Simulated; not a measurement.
# O3PbTi, HSE06: a self-consistent calculation at fixed positions

Program: an electronic-structure code (development build), plane waves with its own PAW datasets. The cell is strained, with displaced atoms. It was generated, and needn't be a real material.

## Input

Lengths are in Å, energies in eV and positions fractional. Keys for the starting density, mixing and convergence are left out.

```yaml
crystal:
  lattice:
    - [3.94477412, -0.01776573, -0.08756008]
    - [-0.01776573, 3.95420111, 0.00350793]
    - [-0.09273891, 0.00371541, 4.18625658]
  atoms:
    - { symbol: O, position: [0.49991491, 0.99106969, 0.61158695], spin: 0.0 }
    - { symbol: O, position: [0.00490252, 0.5230711, 0.63126919], spin: 0.0 }
    - { symbol: O, position: [0.51284908, 0.5265308, 0.1433584], spin: 0.0 }
    - { symbol: Pb, position: [0.97901389, 0.03304891, 0.01091318], spin: 0.0 }
    - { symbol: Ti, position: [0.47798393, 0.50667716, 0.52824047], spin: 1.0 }
kpoints:
  mp_grid: { grid: [3, 3, 3], shift: [0, 0, 0] }
magnetization:
  spin_polarized: true
scf:
  occupations: { method: gaussian, width: 0.0666 }
hamiltonian:
  pseudopotentials: { kind: paw }
  xc: hse06
basis:
  ecutwfc: 420
```

## Result

The hybrid ran on the mesh above. Its free energy and density were then corrected to a 5×5×4 mesh, by adding the change that a PBE run showed between the two meshes.

- Free energy: -16114.4595 eV per cell, -3222.8919 eV per atom (its zero depends on the PAW datasets)
- Valence electrons: 44
- k-points at the start of the run: 14
- Spin: collinear, with every site's spin moment under 0.01 μB

Electrons near each atom are the smooth valence density's integral over a sphere (radii in Å: O 0.95, Pb 1.40, Ti 1.40). The spheres may overlap, only waves up to 11 Å⁻¹ are summed, and the values aren't ionic charges.

| Atom | Electrons |
|---|---|
| O 1 | 5.73 |
| O 2 | 5.73 |
| O 3 | 5.84 |
| Pb 4 | 11.78 |
| Ti 5 | 12.38 |

Long-wave Fourier components of the smooth valence density, as the integral over the cell of the density times exp(-iG·r), in electrons:

| h k l | d, Å | Re | Im |
|---|---|---|---|
| 0 0 1 | 4.183 | -3.39 | 4.00 |
| 0 1 0 | 3.954 | -4.39 | 0.34 |
| 1 0 0 | 3.942 | -4.30 | 0.28 |
| 1 0 -1 | 2.934 | 11.0 | 0.03 |
| 0 1 1 | 2.876 | 10.4 | -0.59 |
| 0 1 -1 | 2.871 | 10.9 | -3.26 |
| 1 0 1 | 2.807 | 11.8 | 4.22 |
| 1 -1 0 | 2.804 | 8.85 | 3.66 |
| 1 1 0 | 2.779 | 9.14 | -0.43 |
| 1 -1 -1 | 2.365 | 7.01 | 8.66 |
| 1 1 -1 | 2.348 | 8.64 | 5.53 |
| 1 -1 1 | 2.295 | 7.40 | -6.14 |
| 1 1 1 | 2.283 | 5.99 | -8.87 |
| 0 0 2 | 2.092 | 8.80 | -12.0 |

This state isn't known to be the ground state. A hybrid can settle in a wrong state on a partly filled d or f shell, so these values are doubtful.
